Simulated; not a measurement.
# Ga2CdS4, r2SCAN: a self-consistent calculation at fixed positions

Program: an electronic-structure code (development build), plane waves with its own PAW datasets. The cell is disordered. It was generated, and needn't be a real material.

## Input

Lengths are in Å, energies in eV and positions fractional. Keys for the starting density, mixing and convergence are left out.

```yaml
crystal:
  lattice:
    - [6.114872, 0.093203, -1.122184]
    - [0.143236, 4.919477, -0.060755]
    - [-1.162321, 0.049782, 5.545478]
  atoms:
    - { symbol: Ga, position: [0.634038, 0.859019, 0.19532] }
    - { symbol: Ga, position: [0.994364, 0.06399, 0.062507] }
    - { symbol: Cd, position: [0.775057, 0.569522, 0.73145] }
    - { symbol: S, position: [0.384748, 0.938834, 0.494391] }
    - { symbol: S, position: [0.063, 0.144866, 0.621232] }
    - { symbol: S, position: [0.274223, 0.613964, 0.814924] }
    - { symbol: S, position: [0.057124, 0.560599, 0.311498] }
kpoints:
  mp_grid: { grid: [3, 4, 4], shift: [0.5, 0.5, 0.5] }
magnetization:
  spin_polarized: false
scf:
  occupations: { method: fermi_dirac }
  lower_state_search: "off"
hamiltonian:
  pseudopotentials: { kind: paw }
  xc: r2scan
basis:
  ecutwfc: 500
```

## Result

- Free energy: -19468.6770 eV per cell, -2781.2396 eV per atom (its zero depends on the PAW datasets)
- Energy extrapolated to zero smearing: -19468.6091 eV per cell
- Valence electrons: 70
- k-points at the start of the run: 24
- Spin: not polarised

Electrons near each atom are the smooth valence density's integral over a sphere (radii in Å: Ga 1.40, Cd 1.40, S 1.32). The spheres may overlap, only waves up to 11 Å⁻¹ are summed, and the values aren't ionic charges.

| Atom | Electrons |
|---|---|
| Ga 1 | 11.61 |
| Ga 2 | 11.66 |
| Cd 3 | 18.51 |
| S 4 | 5.10 |
| S 5 | 5.08 |
| S 6 | 5.03 |
| S 7 | 5.07 |

Long-wave Fourier components of the smooth valence density, as the integral over the cell of the density times exp(-iG·r), in electrons:

| h k l | d, Å | Re | Im |
|---|---|---|---|
| 1 0 0 | 5.750 | 11.1 | 14.9 |
| 0 0 1 | 5.245 | 4.38 | 5.18 |
| 0 1 0 | 4.917 | 1.17 | 14.0 |
| 1 0 -1 | 4.908 | 11.0 | 0.36 |
| 1 1 0 | 3.824 | -9.84 | -18.5 |
| 1 -1 0 | 3.655 | 9.14 | 2.95 |
| 0 1 1 | 3.603 | 8.07 | -21.5 |
| 0 1 -1 | 3.571 | 7.13 | 20.1 |
| 1 1 -1 | 3.528 | -3.73 | 0.59 |
| 1 -1 -1 | 3.421 | -11.2 | 6.98 |
| 1 0 1 | 3.303 | 0.71 | 6.52 |
| 2 0 -1 | 3.055 | 19.4 | 14.8 |
| 2 0 0 | 2.875 | -3.02 | -4.01 |
| 1 0 -2 | 2.823 | -3.07 | -12.6 |

This state isn't known to be the ground state.
